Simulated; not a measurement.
# Mo2CrO8Cs, r2SCAN: a self-consistent calculation at fixed positions

Program: an electronic-structure code (development build), plane waves with its own PAW datasets. The cell is disordered. It was generated, and needn't be a real material.

## Input

Lengths are in Å, energies in eV and positions fractional. Keys for the starting density, mixing and convergence are left out.

```yaml
crystal:
  lattice:
    - [5.270739, -1.138564, -0.290829]
    - [0.214648, 6.543477, -0.220692]
    - [0.377473, -0.239739, 6.492797]
  atoms:
    - { symbol: Mo, position: [0.427488, 0.805986, 0.639186] }
    - { symbol: Mo, position: [0.883519, 0.587076, 0.500131] }
    - { symbol: Cr, position: [0.827602, 0.888082, 0.975773] }
    - { symbol: O, position: [0.710096, 0.197968, 0.515542] }
    - { symbol: O, position: [0.189163, 0.712662, 0.0241] }
    - { symbol: Cs, position: [0.331472, 0.296617, 0.182996] }
    - { symbol: O, position: [0.373821, 0.188059, 0.649097] }
    - { symbol: O, position: [0.848604, 0.953977, 0.41575] }
    - { symbol: O, position: [0.678233, 0.174719, 0.813452] }
    - { symbol: O, position: [0.521542, 0.874983, 0.260175] }
    - { symbol: O, position: [0.885302, 0.541574, 0.1332] }
    - { symbol: O, position: [0.885308, 0.528726, 0.858314] }
kpoints:
  mp_grid: { grid: [4, 3, 3], shift: [0.5, 0.5, 0.5] }
magnetization:
  spin_polarized: false
scf:
  occupations: { method: gaussian, width: 0.0175 }
  lower_state_search: "off"
hamiltonian:
  pseudopotentials: { kind: paw }
  xc: r2scan
basis:
  ecutwfc: 500
```

## Result

- Free energy: -23515.2043 eV per cell, -1959.6004 eV per atom (its zero depends on the PAW datasets)
- Energy extrapolated to zero smearing: -23515.2025 eV per cell
- Valence electrons: 99
- k-points at the start of the run: 18
- Spin: not polarised

Electrons near each atom are the smooth valence density's integral over a sphere (radii in Å: Mo 1.40, Cr 1.40, O 0.95, Cs 1.40). The spheres may overlap, only waves up to 11 Å⁻¹ are summed, and the values aren't ionic charges.

| Atom | Electrons |
|---|---|
| Mo 1 | 11.84 |
| Mo 2 | 11.93 |
| Cr 3 | 12.46 |
| O 4 | 5.24 |
| O 5 | 5.27 |
| Cs 6 | 6.68 |
| O 7 | 5.26 |
| O 8 | 5.29 |
| O 9 | 5.25 |
| O 10 | 5.29 |
| O 11 | 5.36 |
| O 12 | 5.32 |

Long-wave Fourier components of the smooth valence density, as its integral over the cell times exp(-iG·r), in electrons:

| h k l | d, Å | Re | Im |
|---|---|---|---|
| 0 0 1 | 6.493 | -3.48 | 5.93 |
| 0 1 0 | 6.433 | 5.02 | 16.9 |
| 1 0 0 | 5.315 | 1.24 | 21.2 |
| 0 1 -1 | 4.733 | -0.83 | 1.28 |
| 1 -1 0 | 4.506 | -13.4 | -5.89 |
| 0 1 1 | 4.423 | 1.07 | 7.55 |
| 1 0 -1 | 4.116 | 11.3 | 4.41 |
| 1 0 1 | 4.110 | 7.40 | -6.10 |
| 1 -1 1 | 3.785 | 10.6 | -7.47 |
| 1 1 0 | 3.783 | -17.9 | 10.6 |
| 1 -1 -1 | 3.625 | 5.44 | 10.8 |
| 1 1 -1 | 3.328 | -0.60 | 7.10 |
| 0 0 2 | 3.246 | 14.0 | -6.52 |
| 0 2 0 | 3.216 | -5.49 | 0.96 |

This state isn't known to be the ground state.
